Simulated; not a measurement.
# Sb2ZrH2O6, a composed functional: a self-consistent calculation at fixed positions

Program: an electronic-structure code (development build), plane waves with its own PAW datasets. The cell is a known structure type with other elements put in, at an estimated volume, with no exact symmetry. It was generated, and needn't be a real material.

## Input

Lengths are in Å, energies in eV and positions fractional. Keys for the starting density, mixing and convergence are left out.

```yaml
crystal:
  lattice:
    - [5.80640632, -0.020523, 0.07422635]
    - [-2.92097612, 4.96765945, -0.14721486]
    - [0.07643225, -0.13091267, 5.8542822]
  atoms:
    - { symbol: Sb, position: [0.339755, 0.683586, 0.273688] }
    - { symbol: Sb, position: [0.679281, 0.376787, 0.722663] }
    - { symbol: Zr, position: [0.996088, 0.996741, 0.998729] }
    - { symbol: H, position: [0.313578, 0.681348, 0.544259] }
    - { symbol: H, position: [0.656158, 0.298523, 0.45384] }
    - { symbol: O, position: [0.159203, 0.809669, 0.226449] }
    - { symbol: O, position: [0.175256, 0.361309, 0.237623] }
    - { symbol: O, position: [0.600007, 0.804729, 0.215673] }
    - { symbol: O, position: [0.82916, 0.158961, 0.781212] }
    - { symbol: O, position: [0.840386, 0.672334, 0.771697] }
    - { symbol: O, position: [0.346831, 0.191586, 0.800275] }
kpoints:
  mp_grid: { grid: [4, 4, 3], shift: [0.5, 0.0, 0.0] }
magnetization:
  spin_polarized: false
scf:
  occupations: { method: fermi_dirac }
  lower_state_search: "off"
hamiltonian:
  pseudopotentials: { kind: paw }
  xc: { exchange: r2scan, correlation: pbesol }
basis:
  ecutwfc: 500
```

## Result

- Free energy: -20650.1358 eV per cell, -1877.2851 eV per atom (its zero depends on the PAW datasets)
- Energy extrapolated to zero smearing: -20650.1358 eV per cell
- Valence electrons: 80
- k-points at the start of the run: 24
- Spin: not polarised

Electrons near each atom are the smooth valence density's integral over a sphere (radii in Å: Sb 1.40, Zr 1.40, H 0.66, O 0.95). The spheres may overlap, only waves up to 11 Å⁻¹ are summed, and the values aren't ionic charges.

| Atom | Electrons |
|---|---|
| Sb 1 | 18.26 |
| Sb 2 | 15.78 |
| Zr 3 | 9.85 |
| H 4 | 0.79 |
| H 5 | 0.75 |
| O 6 | 6.11 |
| O 7 | 6.09 |
| O 8 | 6.77 |
| O 9 | 5.77 |
| O 10 | 6.36 |
| O 11 | 5.94 |

Long-wave Fourier components of the smooth valence density, as its integral over the cell times exp(-iG·r), in electrons:

| h k l | d, Å | Re | Im |
|---|---|---|---|
| 0 0 1 | 5.848 | 9.53 | -0.32 |
| 1 -1 0 | 5.022 | 0.80 | 0.24 |
| 1 0 0 | 4.995 | 0.07 | -0.77 |
| 0 1 0 | 4.954 | -2.25 | 3.80 |
| 1 -1 1 | 3.897 | 38.0 | 4.98 |
| 0 1 -1 | 3.866 | -15.0 | 0.83 |
| 1 0 -1 | 3.799 | 36.9 | -2.65 |
| 1 0 1 | 3.797 | -18.7 | 2.30 |
| 1 -1 -1 | 3.729 | -16.5 | -4.51 |
| 0 1 1 | 3.700 | 36.0 | -1.43 |
| 0 0 2 | 2.924 | -34.5 | 1.33 |
| 2 -1 0 | 2.902 | 15.8 | -0.91 |
| 1 -2 0 | 2.878 | 14.0 | 6.43 |
| 1 1 0 | 2.863 | 14.9 | -2.55 |

This state isn't known to be the ground state.
